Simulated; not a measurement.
# HgIn, PBE: a self-consistent calculation at fixed positions

Program: an electronic-structure code (development build), plane waves with its own PAW datasets. The cell is a known structure type with other elements put in, then strained and with its atoms displaced. It was generated, and needn't be a real material.

## Input

Lengths are in Å, energies in eV and positions fractional. Keys for the starting density, mixing and convergence are left out.

```yaml
crystal:
  lattice:
    - [-0.057581, 3.205957, 3.123953]
    - [3.235577, -0.069888, 3.13626]
    - [3.158513, 3.1412, 0.007175]
  atoms:
    - { symbol: Hg, position: [0.280383, 0.292892, 0.258187] }
    - { symbol: In, position: [0.015455, 0.955362, 0.989076] }
kpoints:
  mp_grid: { grid: [5, 5, 5], shift: [0.5, 0.5, 0.5] }
magnetization:
  spin_polarized: false
scf:
  occupations: { method: gaussian, width: 0.0258 }
  lower_state_search: "off"
hamiltonian:
  pseudopotentials: { kind: paw }
  xc: pbe
basis:
  ecutwfc: 420
```

## Result

- Free energy: -19410.4065 eV per cell, -9705.2032 eV per atom (its zero depends on the PAW datasets)
- Energy extrapolated to zero smearing: -19410.4060 eV per cell
- Valence electrons: 33
- k-points at the start of the run: 63
- Spin: not polarised

Electrons near each atom are the smooth valence density's integral over a sphere (radii in Å: Hg 1.40, In 1.40). The spheres may overlap, only waves up to 11 Å⁻¹ are summed, and the values aren't ionic charges.

| Atom | Electrons |
|---|---|
| Hg 1 | 18.71 |
| In 2 | 11.53 |

Long-wave Fourier components of the smooth valence density, as its integral over the cell times exp(-iG·r), in electrons:

| h k l | d, Å | Re | Im |
|---|---|---|---|
| 0 1 0 | 3.738 | 4.60 | -11.6 |
| 1 0 0 | 3.719 | 6.03 | -15.1 |
| 1 1 1 | 3.634 | 15.5 | 14.7 |
| 0 0 1 | 3.623 | 7.90 | -13.7 |
| 0 1 1 | 3.224 | -5.02 | 6.90 |
| 1 0 1 | 3.206 | -4.81 | 2.92 |
| 1 1 0 | 3.127 | -3.88 | 7.15 |
| 1 -1 0 | 2.322 | 14.9 | -1.36 |
| 1 2 1 | 2.251 | 11.4 | -3.64 |
| 0 1 -1 | 2.240 | 14.3 | -0.82 |
| 1 0 -1 | 2.237 | 14.5 | -2.18 |
| 2 1 1 | 2.237 | 12.5 | -5.04 |
| 1 1 2 | 2.227 | 12.9 | -3.10 |
| 0 2 1 | 1.964 | 7.92 | 8.96 |

This state isn't known to be the ground state.
